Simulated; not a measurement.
# Na2Br2As2, PBEsol with spin-orbit coupling: a self-consistent calculation at fixed positions

Program: an electronic-structure code (development build), plane waves with its own PAW datasets. The cell is a known structure type with other elements put in, at an estimated volume. It was generated, and needn't be a real material.

## Input

Lengths are in Å, energies in eV and positions fractional. Keys for the starting density, mixing and convergence are left out.

```yaml
crystal:
  lattice:
    - [4.377559, 0.0, 0.0]
    - [-2.188779, 3.791081, 0.0]
    - [0.0, 0.0, 10.254031]
  atoms:
    - { symbol: Na, position: [0.0, 0.0, 0.0] }
    - { symbol: Na, position: [0.0, 0.0, 0.5] }
    - { symbol: Br, position: [0.3333, 0.6667, 0.75] }
    - { symbol: Br, position: [0.6666, 0.3333, 0.25] }
    - { symbol: As, position: [0.3333, 0.6667, 0.25] }
    - { symbol: As, position: [0.6666, 0.3333, 0.75] }
kpoints:
  mp_grid: { grid: [5, 5, 2], shift: [0.0, 0.0, 0.0] }
magnetization:
  noncollinear: true
  spin_orbit: true
scf:
  occupations: { method: fermi_dirac }
hamiltonian:
  pseudopotentials: { kind: paw_fr }
  xc: pbesol
basis:
  ecutwfc: 420
```

## Result

- Free energy: -18050.2955 eV per cell, -3008.3826 eV per atom (its zero depends on the PAW datasets)
- Energy extrapolated to zero smearing: -18050.2526 eV per cell
- Valence electrons: 62
- k-points at the start of the run: 18
- Spin: spinor wavefunctions, with every site's spin moment under 0.01 μB

Electrons near each atom are the smooth valence density's integral over a sphere (radii in Å: Na 1.40, Br 1.40, As 1.40). The spheres may overlap, only waves up to 11 Å⁻¹ are summed, and the values aren't ionic charges.

| Atom | Electrons |
|---|---|
| Na 1 | 8.12 |
| Na 2 | 8.12 |
| Br 3 | 6.17 |
| Br 4 | 6.17 |
| As 5 | 13.96 |
| As 6 | 13.96 |

Long-wave Fourier components of the smooth valence density, as its integral over the cell times exp(-iG·r), in electrons:

| h k l | d, Å | Re | Im |
|---|---|---|---|
| 0 0 2 | 5.127 | -20.3 | 0.00 |
| 0 1 0 | 3.791 | -1.12 | 0.00 |
| 1 -1 0 | 3.791 | -1.13 | 0.00 |
| 1 0 0 | 3.791 | -1.13 | 0.00 |
| 0 1 1 | 3.556 | 13.0 | 0.00 |
| 0 1 -1 | 3.556 | -13.0 | 0.00 |
| 1 -1 1 | 3.556 | 13.0 | 0.00 |
| 1 -1 -1 | 3.556 | -13.0 | 0.00 |
| 1 0 1 | 3.556 | -13.0 | 0.00 |
| 1 0 -1 | 3.556 | 13.0 | 0.00 |
| 0 1 2 | 3.048 | 26.3 | 0.00 |
| 0 1 -2 | 3.048 | 26.3 | 0.00 |
| 1 0 2 | 3.048 | 26.3 | 0.00 |
| 1 0 -2 | 3.048 | 26.3 | 0.00 |

This state isn't known to be the ground state.
